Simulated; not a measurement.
# B2Ir3O, PBE: a self-consistent calculation at fixed positions

Program: an electronic-structure code (development build), plane waves with its own PAW datasets. The cell is a known structure type with other elements put in, at an estimated volume. It was generated, and needn't be a real material.

## Input

Lengths are in Å, energies in eV and positions fractional. Keys for the starting density, mixing and convergence are left out.

```yaml
crystal:
  lattice:
    - [4.98646119, 0.0, 0.0]
    - [2.49323059, -4.32316726, 0.0]
    - [0.05986689, 0.0, -2.85813027]
  atoms:
    - { symbol: B, position: [0.333, 0.334, 0.0] }
    - { symbol: B, position: [0.667, 0.666, 0.0] }
    - { symbol: Ir, position: [0.5, 0.5, 0.5], spin: 1, spin_axis: [0.46209, 0.0, -0.88683] }
    - { symbol: Ir, position: [0.0, 0.5, 0.5], spin: 1, spin_axis: [0.43212, 0.0, 0.90182] }
    - { symbol: Ir, position: [0.5, 0.0, 0.5], spin: 1, spin_axis: [0.46209, 0.0, -0.88683] }
    - { symbol: O, position: [0.0, 0.0, 0.0] }
kpoints:
  mp_grid: { grid: [4, 4, 6], shift: [0.0, 0.5, 0.0] }
magnetization:
  noncollinear: true
  spin_orbit: false
scf:
  occupations: { method: fermi_dirac }
hamiltonian:
  pseudopotentials: { kind: paw }
  xc: pbe
basis:
  ecutwfc: 420
```

## Result

- Free energy: -36675.5463 eV per cell, -6112.5910 eV per atom (its zero depends on the PAW datasets)
- Energy extrapolated to zero smearing: -36675.4786 eV per cell
- Valence electrons: 63
- k-points at the start of the run: 48
- Spin: spinor wavefunctions
- Total spin moment of the cell: about (2.0, 0.0, -1.2) μB

Electrons near each atom are the smooth valence density's integral over a sphere (radii in Å: B 1.15, Ir 1.40, O 0.95). The spheres may overlap, only waves up to 11 Å⁻¹ are summed, and the values aren't ionic charges. The spin moments are the program's own, under a smooth weight round each atom that overlaps its neighbours', so an atom can show some of a neighbour's spin and they needn't add up to the total.

| Atom | Electrons | Spin moment (x, y, z), μB |
|---|---|---|
| B 1 | 4.14 | 0.05, 0.00, -0.03 |
| B 2 | 4.14 | 0.05, 0.00, -0.03 |
| Ir 3 | 17.01 | 0.25, 0.00, -0.15 |
| Ir 4 | 17.01 | 0.25, 0.00, -0.15 |
| Ir 5 | 16.99 | 0.26, 0.00, -0.16 |
| O 6 | 5.24 | 1.03, 0.00, -0.63 |

Long-wave Fourier components of the smooth valence density, as its integral over the cell times exp(-iG·r), in electrons:

| h k l | d, Å | Re | Im |
|---|---|---|---|
| 0 1 0 | 4.323 | -9.76 | 0.00 |
| 1 0 0 | 4.319 | -9.73 | 0.00 |
| 1 1 0 | 4.319 | -9.73 | 0.00 |
| 0 0 1 | 2.858 | -21.6 | 0.00 |
| 1 -1 0 | 2.495 | -2.32 | 0.00 |
| 1 2 0 | 2.495 | -2.32 | 0.00 |
| 2 1 0 | 2.493 | -2.33 | 0.00 |
| 1 0 1 | 2.404 | 10.3 | 0.00 |
| 1 1 1 | 2.404 | 10.3 | 0.00 |
| 0 1 1 | 2.384 | 10.2 | 0.00 |
| 0 1 -1 | 2.384 | 10.2 | 0.00 |
| 1 0 -1 | 2.364 | 10.1 | 0.00 |
| 1 1 -1 | 2.364 | 10.1 | 0.00 |
| 0 2 0 | 2.162 | 22.1 | 0.00 |

This state isn't known to be the ground state.
